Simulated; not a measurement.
# C2Hf2, PBE: a self-consistent calculation at fixed positions

Program: an electronic-structure code (development build), plane waves with its own PAW datasets. The cell is strained, with displaced atoms. It was generated, and needn't be a real material.

## Input

Lengths are in Å, energies in eV and positions fractional. Keys for the starting density, mixing and convergence are left out.

```yaml
crystal:
  lattice:
    - [-2.347708, -0.008084, 2.297454]
    - [2.328935, 0.025648, 2.278682]
    - [0.033732, 4.714745, 0.017563]
  atoms:
    - { symbol: C, position: [0.976017, 0.949188, 0.994858] }
    - { symbol: C, position: [0.548698, 0.426658, 0.507641] }
    - { symbol: Hf, position: [0.043693, 0.008905, 0.517947] }
    - { symbol: Hf, position: [0.48415, 0.539193, 0.028616] }
kpoints:
  mp_grid: { grid: [6, 6, 4], shift: [0.5, 0.5, 0.0] }
magnetization:
  spin_polarized: false
scf:
  occupations: { method: fermi_dirac }
  lower_state_search: "off"
hamiltonian:
  pseudopotentials: { kind: paw }
  xc: pbe
basis:
  ecutwfc: 420
```

## Result

- Free energy: -31947.2926 eV per cell, -7986.8232 eV per atom (its zero depends on the PAW datasets)
- Energy extrapolated to zero smearing: -31947.2915 eV per cell
- Valence electrons: 60
- k-points at the start of the run: 72
- Spin: not polarised

Electrons near each atom are the smooth valence density's integral over a sphere (radii in Å: C 1.06, Hf 1.40). The spheres may overlap, only waves up to 11 Å⁻¹ are summed, and the values aren't ionic charges.

| Atom | Electrons |
|---|---|
| C 1 | 3.97 |
| C 2 | 3.94 |
| Hf 3 | 24.36 |
| Hf 4 | 24.36 |

Long-wave Fourier components of the smooth valence density, as its integral over the cell times exp(-iG·r), in electrons:

| h k l | d, Å | Re | Im |
|---|---|---|---|
| 0 0 1 | 4.714 | -0.21 | -1.17 |
| 1 0 0 | 3.284 | -0.49 | -5.60 |
| 0 1 0 | 3.257 | 0.67 | 3.10 |
| 1 0 -1 | 2.700 | -27.2 | -2.16 |
| 0 1 1 | 2.699 | -26.6 | 11.1 |
| 1 0 1 | 2.689 | -26.8 | 7.03 |
| 0 1 -1 | 2.661 | -28.0 | 1.83 |
| 0 0 2 | 2.357 | 31.2 | -8.32 |
| 1 -1 0 | 2.338 | 30.4 | 0.17 |
| 1 1 0 | 2.288 | 30.2 | -5.47 |
| 1 -1 -1 | 2.107 | -1.33 | 8.46 |
| 1 -1 1 | 2.083 | 0.94 | 7.01 |
| 1 1 1 | 2.065 | 0.40 | 1.85 |
| 1 1 -1 | 2.052 | 0.18 | 3.41 |

This state isn't known to be the ground state.
